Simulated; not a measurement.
# Mn2Cl4, HSE06: a self-consistent calculation at fixed positions

Program: an electronic-structure code (development build), plane waves with its own PAW datasets. The cell is a known structure type with other elements put in, at an estimated volume. It was generated, and needn't be a real material.

## Input

Lengths are in Å, energies in eV and positions fractional. Keys for the starting density, mixing and convergence are left out.

```yaml
crystal:
  lattice:
    - [6.06329459, 0.0, 0.0]
    - [0.0, 6.72301, 0.0]
    - [0.0, 0.0, 3.54013558]
  atoms:
    - { symbol: Mn, position: [0.0, 0.0, 0.0], spin: 4.5 }
    - { symbol: Mn, position: [0.5, 0.5, 0.5], spin: 4.5 }
    - { symbol: Cl, position: [0.278, 0.362, 0.0] }
    - { symbol: Cl, position: [0.722, 0.638, 0.0] }
    - { symbol: Cl, position: [0.778, 0.138, 0.5] }
    - { symbol: Cl, position: [0.222, 0.862, 0.5] }
kpoints:
  mp_grid: { grid: [1, 1, 2], shift: [0, 0, 0] }
magnetization:
  spin_polarized: true
scf:
  occupations: { method: gaussian, width: 0.2797 }
  lower_state_search: full
hamiltonian:
  pseudopotentials: { kind: paw }
  xc: hse06
basis:
  ecutwfc: 420
```

## Result

The hybrid ran on the mesh above. Its free energy and density were then corrected to a 3×3×5 mesh, by adding the change that a PBE run showed between the two meshes.

- Free energy: -12125.7019 eV per cell, -2020.9503 eV per atom (its zero depends on the PAW datasets)
- Valence electrons: 58
- Spin: collinear
- Total spin moment of the cell: about 0.0 μB

Electrons near each atom are the smooth valence density's integral over a sphere (radii in Å: Mn 1.40, Cl 1.28). The spheres may overlap, only waves up to 11 Å⁻¹ are summed, and the values aren't ionic charges. The spin moments are the program's own, from other spheres that don't overlap.

| Atom | Electrons | Spin moment, μB |
|---|---|---|
| Mn 1 | 13.92 | -4.41 |
| Mn 2 | 13.93 | 4.41 |
| Cl 3 | 6.30 | 0.06 |
| Cl 4 | 6.30 | 0.06 |
| Cl 5 | 6.30 | -0.06 |
| Cl 6 | 6.30 | -0.06 |

Long-wave Fourier components of the smooth valence density, as its integral over the cell times exp(-iG·r), in electrons:

| h k l | d, Å | Re | Im |
|---|---|---|---|
| 1 1 0 | 4.503 | 26.8 | 0.00 |
| 1 -1 0 | 4.503 | 26.8 | 0.00 |
| 0 2 0 | 3.361 | 19.3 | 0.00 |
| 0 1 1 | 3.132 | 11.3 | 0.00 |
| 0 1 -1 | 3.132 | 11.3 | 0.00 |
| 1 0 1 | 3.057 | 18.1 | 0.00 |
| 1 0 -1 | 3.057 | 18.1 | 0.00 |
| 2 0 0 | 3.032 | 7.39 | 0.00 |
| 1 2 0 | 2.940 | 13.3 | 0.00 |
| 1 -2 0 | 2.940 | -13.3 | 0.00 |
| 1 1 1 | 2.783 | -9.38 | 0.00 |
| 1 1 -1 | 2.783 | -9.38 | 0.00 |
| 1 -1 1 | 2.783 | 9.38 | 0.00 |
| 1 -1 -1 | 2.783 | 9.38 | 0.00 |

This state isn't known to be the ground state.
